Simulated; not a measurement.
# F6CoLi, r2SCAN: a self-consistent calculation at fixed positions

Program: an electronic-structure code (development build), plane waves with its own PAW datasets. The cell is a known structure type with other elements put in, at an estimated volume. It was generated, and needn't be a real material.

## Input

Lengths are in Å, energies in eV and positions fractional. Keys for the starting density, mixing and convergence are left out.

```yaml
crystal:
  lattice:
    - [0.0, 3.92056873, 3.92056873]
    - [3.92056873, 0.0, 3.92056873]
    - [3.92056873, 3.92056873, 0.0]
  atoms:
    - { symbol: F, position: [0.788, 0.212, 0.212] }
    - { symbol: F, position: [0.212, 0.788, 0.212] }
    - { symbol: F, position: [0.212, 0.788, 0.788] }
    - { symbol: F, position: [0.788, 0.212, 0.788] }
    - { symbol: F, position: [0.212, 0.212, 0.788] }
    - { symbol: F, position: [0.788, 0.788, 0.212] }
    - { symbol: Co, position: [0.0, 0.0, 0.0] }
    - { symbol: Li, position: [0.5, 0.5, 0.5] }
kpoints:
  mp_grid: { grid: [4, 4, 4], shift: [0.0, 0.0, 0.0] }
magnetization:
  spin_polarized: true
scf:
  occupations: { method: fermi_dirac }
hamiltonian:
  pseudopotentials: { kind: paw }
  xc: r2scan
total_charge: -1
basis:
  ecutwfc: 500
```

## Result

- Free energy: -10193.3021 eV per cell, -1274.1628 eV per atom (its zero depends on the PAW datasets)
- Energy extrapolated to zero smearing: -10193.2963 eV per cell
- Valence electrons: 63
- k-points at the start of the run: 36 (the crystal's symmetry wasn't imposed)
- Spin: collinear
- Total spin moment of the cell: about 1.0 μB

Electrons near each atom are the smooth valence density's integral over a sphere (radii in Å: F 0.96, Co 1.39, Li 1.40). The spheres may overlap, only waves up to 11 Å⁻¹ are summed, and the values aren't ionic charges. The spin moments are the program's own, from other spheres that don't overlap.

| Atom | Electrons | Spin moment, μB |
|---|---|---|
| F 1 | 6.84 | 0.03 |
| F 2 | 6.84 | 0.03 |
| F 3 | 6.84 | 0.03 |
| F 4 | 6.84 | 0.03 |
| F 5 | 6.84 | 0.03 |
| F 6 | 6.84 | 0.03 |
| Co 7 | 21.65 | 0.74 |
| Li 8 | 2.46 | 0.00 |

Long-wave Fourier components of the smooth valence density, as its integral over the cell times exp(-iG·r), in electrons:

| h k l | d, Å | Re | Im |
|---|---|---|---|
| 0 1 0 | 4.527 | 21.2 | 0.00 |
| 1 0 0 | 4.527 | 21.2 | 0.00 |
| 0 0 1 | 4.527 | 21.2 | 0.00 |
| 1 1 1 | 4.527 | 21.2 | 0.00 |
| 1 1 0 | 3.921 | 29.2 | 0.00 |
| 0 1 1 | 3.921 | 29.2 | 0.00 |
| 1 0 1 | 3.921 | 29.2 | 0.00 |
| 0 1 -1 | 2.772 | 5.25 | 0.00 |
| 1 0 -1 | 2.772 | 5.19 | 0.00 |
| 1 2 1 | 2.772 | 5.25 | 0.00 |
| 1 -1 0 | 2.772 | 5.25 | 0.00 |
| 2 1 1 | 2.772 | 5.19 | 0.00 |
| 1 1 2 | 2.772 | 5.19 | 0.00 |
| 0 2 1 | 2.364 | 7.39 | 0.00 |

This state isn't known to be the ground state.
